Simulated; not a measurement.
# Rh4Bi4, a composed functional: a self-consistent calculation at fixed positions

Program: an electronic-structure code (development build), plane waves with its own PAW datasets. The cell is strained, with displaced atoms. It was generated, and needn't be a real material.

## Input

Lengths are in Å, energies in eV and positions fractional. Keys for the starting density, mixing and convergence are left out.

```yaml
crystal:
  lattice:
    - [4.102891, -0.017824, -5.680492]
    - [-2.04952, 3.562743, 0.012551]
    - [4.091333, 0.015597, 5.672136]
  atoms:
    - { symbol: Rh, position: [0.024823, 0.998681, 0.015945] }
    - { symbol: Rh, position: [0.506742, 0.045943, 0.495942] }
    - { symbol: Rh, position: [0.268734, 0.014732, 0.757768] }
    - { symbol: Rh, position: [0.743427, 0.035099, 0.223185] }
    - { symbol: Bi, position: [0.030132, 0.665886, 0.269491] }
    - { symbol: Bi, position: [0.520533, 0.648202, 0.773139] }
    - { symbol: Bi, position: [0.466875, 0.396126, 0.200915] }
    - { symbol: Bi, position: [0.949901, 0.303413, 0.683665] }
kpoints:
  mp_grid: { grid: [2, 3, 2], shift: [0, 0, 0] }
magnetization:
  spin_polarized: false
scf:
  occupations: { method: fermi_dirac, width: 0.0833 }
hamiltonian:
  pseudopotentials: { kind: paw }
  xc:
    exchange: pbe
    correlation: pbe
    exx: { coeff: 0.213, omega: 0.21 }
basis:
  ecutwfc: 420
```

## Result

The hybrid ran on the mesh above. Its free energy and density were then corrected to a 3×5×3 mesh, by adding the change that a PBE run showed between the two meshes.

- Free energy: -75218.6541 eV per cell, -9402.3318 eV per atom (its zero depends on the PAW datasets)
- Valence electrons: 128
- k-points at the start of the run: 8
- Spin: not polarised

Electrons near each atom are the smooth valence density's integral over a sphere (radii in Å: Rh 1.40, Bi 1.40). The spheres may overlap, only waves up to 11 Å⁻¹ are summed, and the values aren't ionic charges.

| Atom | Electrons |
|---|---|
| Rh 1 | 16.42 |
| Rh 2 | 16.42 |
| Rh 3 | 16.46 |
| Rh 4 | 16.48 |
| Bi 5 | 12.97 |
| Bi 6 | 12.98 |
| Bi 7 | 12.98 |
| Bi 8 | 12.87 |

Long-wave Fourier components of the smooth valence density, as its integral over the cell times exp(-iG·r), in electrons:

| h k l | d, Å | Re | Im |
|---|---|---|---|
| 0 0 1 | 6.024 | 2.23 | -2.22 |
| 1 0 0 | 6.018 | -3.02 | -1.08 |
| 1 0 -1 | 5.676 | -1.74 | 1.17 |
| 1 -1 0 | 3.872 | -0.14 | -2.41 |
| 0 1 -1 | 3.857 | 0.13 | 2.87 |
| 0 1 0 | 3.562 | 27.3 | -6.14 |
| 1 -1 1 | 3.553 | 29.2 | 1.19 |
| 1 0 1 | 3.551 | 31.8 | -5.60 |
| 1 0 -2 | 3.341 | -2.82 | 3.91 |
| 2 0 -1 | 3.338 | 3.11 | -1.41 |
| 1 -1 -1 | 3.025 | 25.9 | -1.03 |
| 2 -1 0 | 3.018 | -26.7 | -6.38 |
| 0 0 2 | 3.012 | -26.5 | -10.4 |
| 1 1 -1 | 3.009 | -24.4 | 2.88 |

This state isn't known to be the ground state.
